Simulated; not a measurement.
# Si2Hf4, a composed functional: a self-consistent calculation at fixed positions

Program: an electronic-structure code (development build), plane waves with its own PAW datasets. The cell is a known structure type with other elements put in, then strained and with its atoms displaced. It was generated, and needn't be a real material.

## Input

Lengths are in Å, energies in eV and positions fractional. Keys for the starting density, mixing and convergence are left out.

```yaml
crystal:
  lattice:
    - [-0.004677, -0.0186, 5.19691]
    - [3.246484, -3.250234, 2.607252]
    - [3.284628, 3.283701, -2.613162]
  atoms:
    - { symbol: Si, position: [0.238108, 0.010336, 0.992982] }
    - { symbol: Si, position: [0.753277, 0.990455, 0.006574] }
    - { symbol: Hf, position: [0.568299, 0.581821, 0.812014] }
    - { symbol: Hf, position: [0.203108, 0.133357, 0.509061] }
    - { symbol: Hf, position: [0.349196, 0.423519, 0.170087] }
    - { symbol: Hf, position: [0.880679, 0.7886, 0.501164] }
kpoints:
  mp_grid: { grid: [5, 4, 4], shift: [0.0, 0.0, 0.0] }
magnetization:
  spin_polarized: false
scf:
  occupations: { method: methfessel_paxton, width: 0.0359 }
  lower_state_search: "off"
hamiltonian:
  pseudopotentials: { kind: paw }
  xc: { exchange: r2scan, correlation: pbesol }
basis:
  ecutwfc: 500
```

## Result

- Free energy: -64264.4855 eV per cell, -10710.7476 eV per atom (its zero depends on the PAW datasets)
- Energy extrapolated to zero smearing: -64264.4854 eV per cell
- Valence electrons: 112
- k-points at the start of the run: 42
- Spin: not polarised

Electrons near each atom are the smooth valence density's integral over a sphere (radii in Å: Si 1.40, Hf 1.40). The spheres may overlap, only waves up to 11 Å⁻¹ are summed, and the values aren't ionic charges.

| Atom | Electrons |
|---|---|
| Si 1 | 4.04 |
| Si 2 | 3.87 |
| Hf 3 | 24.22 |
| Hf 4 | 24.11 |
| Hf 5 | 24.13 |
| Hf 6 | 24.06 |

Long-wave Fourier components of the smooth valence density, as its integral over the cell times exp(-iG·r), in electrons:

| h k l | d, Å | Re | Im |
|---|---|---|---|
| 0 0 1 | 4.636 | -19.8 | 2.45 |
| 0 1 0 | 4.589 | -13.5 | 5.52 |
| 1 1 -1 | 4.077 | -7.83 | -4.90 |
| 1 0 -1 | 4.070 | -12.4 | 7.25 |
| 1 1 0 | 4.063 | -5.73 | 4.09 |
| 1 0 0 | 4.048 | -9.51 | -13.9 |
| 0 1 1 | 3.265 | -42.9 | -4.65 |
| 0 1 -1 | 3.257 | -12.6 | -5.09 |
| 2 1 -1 | 2.598 | 56.6 | 5.57 |
| 1 0 -2 | 2.558 | 47.1 | 0.94 |
| 1 1 -2 | 2.558 | -43.5 | -4.49 |
| 1 1 1 | 2.548 | 45.4 | 8.21 |
| 1 0 1 | 2.542 | -41.2 | -4.11 |
| 1 2 -1 | 2.541 | 58.0 | 12.7 |

This state isn't known to be the ground state.
